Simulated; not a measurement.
# Sr2MnS4, r2SCAN +U with spin-orbit coupling: a self-consistent calculation at fixed positions

Program: an electronic-structure code (development build), plane waves with its own PAW datasets. The cell is a known structure type with other elements put in, then strained and with its atoms displaced. It was generated, and needn't be a real material.

## Input

Lengths are in Å, energies in eV and positions fractional. Keys for the starting density, mixing and convergence are left out.

```yaml
crystal:
  lattice:
    - [0.003378, 4.418911, 0.003485]
    - [4.42176, 0.003378, -0.003386]
    - [2.218155, 2.205394, -7.285816]
  atoms:
    - { symbol: Sr, position: [0.323036, 0.401213, 0.269639] }
    - { symbol: Sr, position: [0.691081, 0.700201, 0.697634] }
    - { symbol: Mn, position: [0.969219, 0.014904, 0.983601], spin: 4.5, spin_axis: [0.27976, 0.27815, -0.9189] }
    - { symbol: S, position: [0.481896, 0.958744, 0.024454] }
    - { symbol: S, position: [0.987101, 0.542622, 0.032337] }
    - { symbol: S, position: [0.148632, 0.194229, 0.688238] }
    - { symbol: S, position: [0.815439, 0.811685, 0.347938] }
kpoints:
  mp_grid: { grid: [4, 4, 3], shift: [0.5, 0.5, 0.5] }
magnetization:
  noncollinear: true
  spin_orbit: true
scf:
  occupations: { method: fermi_dirac }
hamiltonian:
  pseudopotentials: { kind: paw_fr }
  xc: r2scan
  hubbard:
    projectors: all-electron-ortho-atomic
    sites: [{ species: Mn, l: d, u: 5.23, j: 0.44 }]
basis:
  ecutwfc: 500
```

## Result

- Free energy: -14632.9067 eV per cell, -2090.4152 eV per atom (its zero depends on the PAW datasets)
- Energy extrapolated to zero smearing: -14632.8707 eV per cell
- Valence electrons: 59
- k-points at the start of the run: 48
- Spin: spinor wavefunctions
- Total spin moment of the cell: about (0.8, 0.8, -2.8) μB

Electrons near each atom are the smooth valence density's integral over a sphere (radii in Å: Sr 1.40, Mn 1.40, S 1.32). The spheres may overlap, only waves up to 11 Å⁻¹ are summed, and the values aren't ionic charges. The spin moments are the program's own, under a smooth weight round each atom that overlaps its neighbours', so an atom can show some of a neighbour's spin and they needn't add up to the total.

| Atom | Electrons | Spin moment (x, y, z), μB |
|---|---|---|
| Sr 1 | 8.17 | 0.00, 0.00, -0.01 |
| Sr 2 | 8.09 | 0.00, 0.00, 0.01 |
| Mn 3 | 15.18 | 0.95, 0.95, -3.14 |
| S 4 | 5.69 | -0.01, -0.01, 0.04 |
| S 5 | 5.73 | -0.01, -0.01, 0.03 |
| S 6 | 5.50 | -0.01, -0.01, 0.02 |
| S 7 | 5.39 | -0.05, -0.05, 0.15 |

Eigenvalues of the Hubbard occupation matrices (spin and orbital together):

- Mn 3 3d: 0.09 0.09 0.09 0.25 0.30 0.82 0.84 0.98 0.99 0.99

Long-wave Fourier components of the smooth valence density, as its integral over the cell times exp(-iG·r), in electrons:

| h k l | d, Å | Re | Im |
|---|---|---|---|
| 0 0 1 | 7.286 | 15.3 | -0.30 |
| 0 1 1 | 4.233 | 9.53 | 3.52 |
| 1 0 0 | 4.231 | 10.8 | 2.91 |
| 0 1 0 | 4.229 | 7.78 | 3.33 |
| 1 0 1 | 4.227 | 5.45 | 2.62 |
| 0 0 2 | 3.643 | 3.97 | -1.27 |
| 0 1 2 | 3.272 | 14.4 | 3.58 |
| 1 0 -1 | 3.271 | 14.6 | -1.92 |
| 0 1 -1 | 3.267 | 12.7 | -5.17 |
| 1 0 2 | 3.266 | 11.3 | 5.88 |
| 1 1 1 | 3.128 | 19.5 | 0.13 |
| 1 -1 0 | 3.123 | 19.3 | 5.76 |
| 1 1 0 | 2.874 | -2.04 | 1.85 |
| 1 1 2 | 2.874 | 4.03 | 4.40 |

This state isn't known to be the ground state.
